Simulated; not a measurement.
# Te4Sb2Ag2, r2SCAN: a self-consistent calculation at fixed positions

Program: an electronic-structure code (development build), plane waves with its own PAW datasets. The cell is strained, with displaced atoms. It was generated, and needn't be a real material.

## Input

Lengths are in Å, energies in eV and positions fractional. Keys for the starting density, mixing and convergence are left out.

```yaml
crystal:
  lattice:
    - [4.365457, -0.044044, -6.070413]
    - [0.001012, 4.357093, 0.031859]
    - [4.397903, 0.046068, 6.093356]
  atoms:
    - { symbol: Te, position: [0.001412, 0.996377, 0.007396] }
    - { symbol: Te, position: [0.503202, 0.996588, 0.498767] }
    - { symbol: Te, position: [0.998262, 0.504144, 0.496102] }
    - { symbol: Te, position: [0.49845, 0.502308, 0.002717] }
    - { symbol: Sb, position: [0.245756, 0.008641, 0.751024] }
    - { symbol: Sb, position: [0.754881, 0.991109, 0.255856] }
    - { symbol: Ag, position: [0.247023, 0.500065, 0.251027] }
    - { symbol: Ag, position: [0.753657, 0.490453, 0.754478] }
kpoints:
  mp_grid: { grid: [3, 4, 3], shift: [0.0, 0.0, 0.0] }
magnetization:
  spin_polarized: false
scf:
  occupations: { method: fermi_dirac }
  lower_state_search: "off"
hamiltonian:
  pseudopotentials: { kind: paw }
  xc: r2scan
basis:
  ecutwfc: 500
```

## Result

- Free energy: -56185.7102 eV per cell, -7023.2138 eV per atom (its zero depends on the PAW datasets)
- Energy extrapolated to zero smearing: -56185.6161 eV per cell
- Valence electrons: 132
- k-points at the start of the run: 19
- Spin: not polarised

Electrons near each atom are the smooth valence density's integral over a sphere (radii in Å: Te 1.40, Sb 1.40, Ag 1.40). The spheres may overlap, only waves up to 11 Å⁻¹ are summed, and the values aren't ionic charges.

| Atom | Electrons |
|---|---|
| Te 1 | 14.05 |
| Te 2 | 14.04 |
| Te 3 | 14.07 |
| Te 4 | 14.04 |
| Sb 5 | 12.91 |
| Sb 6 | 12.95 |
| Ag 7 | 17.89 |
| Ag 8 | 17.88 |

Long-wave Fourier components of the smooth valence density, as the integral over the cell of the density times exp(-iG·r), in electrons:

| h k l | d, Å | Re | Im |
|---|---|---|---|
| 0 0 1 | 7.128 | -0.03 | -1.36 |
| 1 0 0 | 7.092 | 1.48 | 0.17 |
| 1 0 -1 | 6.081 | 8.58 | -0.03 |
| 1 0 1 | 4.382 | -8.42 | -1.09 |
| 0 1 0 | 4.357 | -8.38 | 0.12 |
| 0 1 1 | 3.732 | 1.38 | -0.26 |
| 1 -1 0 | 3.726 | 0.25 | 0.02 |
| 0 1 -1 | 3.703 | -2.64 | -0.06 |
| 1 1 0 | 3.699 | -0.27 | 0.26 |
| 1 0 -2 | 3.687 | 0.03 | 0.42 |
| 2 0 -1 | 3.672 | 0.03 | 1.26 |
| 1 -1 -1 | 3.567 | -5.21 | 0.24 |
| 0 0 2 | 3.564 | -5.29 | 1.17 |
| 2 0 0 | 3.546 | -5.24 | 0.02 |

This state isn't known to be the ground state.
